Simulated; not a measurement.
# Fe4Cl8Al, r2SCAN: a self-consistent calculation at fixed positions

Program: an electronic-structure code (development build), plane waves with its own PAW datasets. The cell is a crystal's, with a point defect. It was generated, and needn't be a real material.

## Input

Lengths are in Å, energies in eV and positions fractional. Keys for the starting density, mixing and convergence are left out.

```yaml
crystal:
  lattice:
    - [-5.167256, -0.016672, 3.467661]
    - [-0.01185, -6.146251, 0.011793]
    - [5.202987, 0.003273, 3.520589]
  atoms:
    - { symbol: Fe, position: [0.245542, 0.990836, 0.292947], spin: 4.0 }
    - { symbol: Fe, position: [0.727656, 0.019348, 0.681944], spin: 4.0 }
    - { symbol: Fe, position: [0.724415, 0.487019, 0.215504], spin: 4.0 }
    - { symbol: Fe, position: [0.26963, 0.501147, 0.768258], spin: 4.0 }
    - { symbol: Cl, position: [0.898691, 0.854966, 0.200632] }
    - { symbol: Cl, position: [0.111773, 0.131823, 0.836435] }
    - { symbol: Cl, position: [0.177142, 0.365151, 0.383783] }
    - { symbol: Cl, position: [0.843349, 0.61129, 0.550901] }
    - { symbol: Cl, position: [0.336138, 0.910261, 0.676197] }
    - { symbol: Cl, position: [0.644001, 0.150996, 0.306825] }
    - { symbol: Cl, position: [0.671394, 0.386606, 0.796245] }
    - { symbol: Cl, position: [0.342346, 0.579634, 0.167544] }
    - { symbol: Al, position: [0.017759, 0.063365, 0.468604] }
kpoints:
  mp_grid: { grid: [3, 3, 3], shift: [0.5, 0.5, 0.5] }
magnetization:
  spin_polarized: true
scf:
  occupations: { method: fermi_dirac, width: 0.0201 }
hamiltonian:
  pseudopotentials: { kind: paw }
  xc: r2scan
basis:
  ecutwfc: 500
```

## Result

- Free energy: -27155.4911 eV per cell, -2088.8839 eV per atom (its zero depends on the PAW datasets)
- Energy extrapolated to zero smearing: -27155.4911 eV per cell
- Valence electrons: 123
- k-points at the start of the run: 14
- Spin: collinear
- Total spin moment of the cell: about 13.0 μB

Electrons near each atom are the smooth valence density's integral over a sphere (radii in Å: Fe 1.40, Cl 1.28, Al 1.40). The spheres may overlap, only waves up to 11 Å⁻¹ are summed, and the values aren't ionic charges. The spin moments are the program's own, from other spheres that don't overlap.

| Atom | Electrons | Spin moment, μB |
|---|---|---|
| Fe 1 | 15.74 | 2.58 |
| Fe 2 | 15.37 | 2.86 |
| Fe 3 | 15.68 | 2.96 |
| Fe 4 | 15.17 | 3.16 |
| Cl 5 | 6.57 | 0.05 |
| Cl 6 | 6.48 | 0.05 |
| Cl 7 | 6.45 | 0.07 |
| Cl 8 | 6.47 | 0.09 |
| Cl 9 | 6.51 | 0.06 |
| Cl 10 | 6.50 | 0.07 |
| Cl 11 | 6.32 | 0.10 |
| Cl 12 | 6.38 | 0.09 |
| Al 13 | 3.55 | -0.02 |

Long-wave Fourier components of the smooth valence density, as its integral over the cell times exp(-iG·r), in electrons:

| h k l | d, Å | Re | Im |
|---|---|---|---|
| 0 1 0 | 6.146 | -0.43 | -5.73 |
| 0 0 1 | 5.823 | -12.1 | -3.25 |
| 1 0 0 | 5.768 | -1.48 | -1.22 |
| 1 0 -1 | 5.185 | -4.68 | 0.23 |
| 0 1 1 | 4.229 | -8.45 | 1.01 |
| 0 1 -1 | 4.225 | -15.4 | -0.66 |
| 1 1 0 | 4.217 | 8.27 | -0.09 |
| 1 -1 0 | 4.195 | 1.99 | -3.63 |
| 1 1 -1 | 3.971 | 38.1 | -0.32 |
| 1 -1 -1 | 3.955 | 42.4 | 4.44 |
| 1 0 1 | 3.494 | 0.05 | -3.97 |
| 1 0 -2 | 3.111 | -14.0 | -1.01 |
| 2 0 -1 | 3.086 | 8.30 | 0.29 |
| 0 2 0 | 3.073 | 47.9 | 0.10 |

This state isn't known to be the ground state.
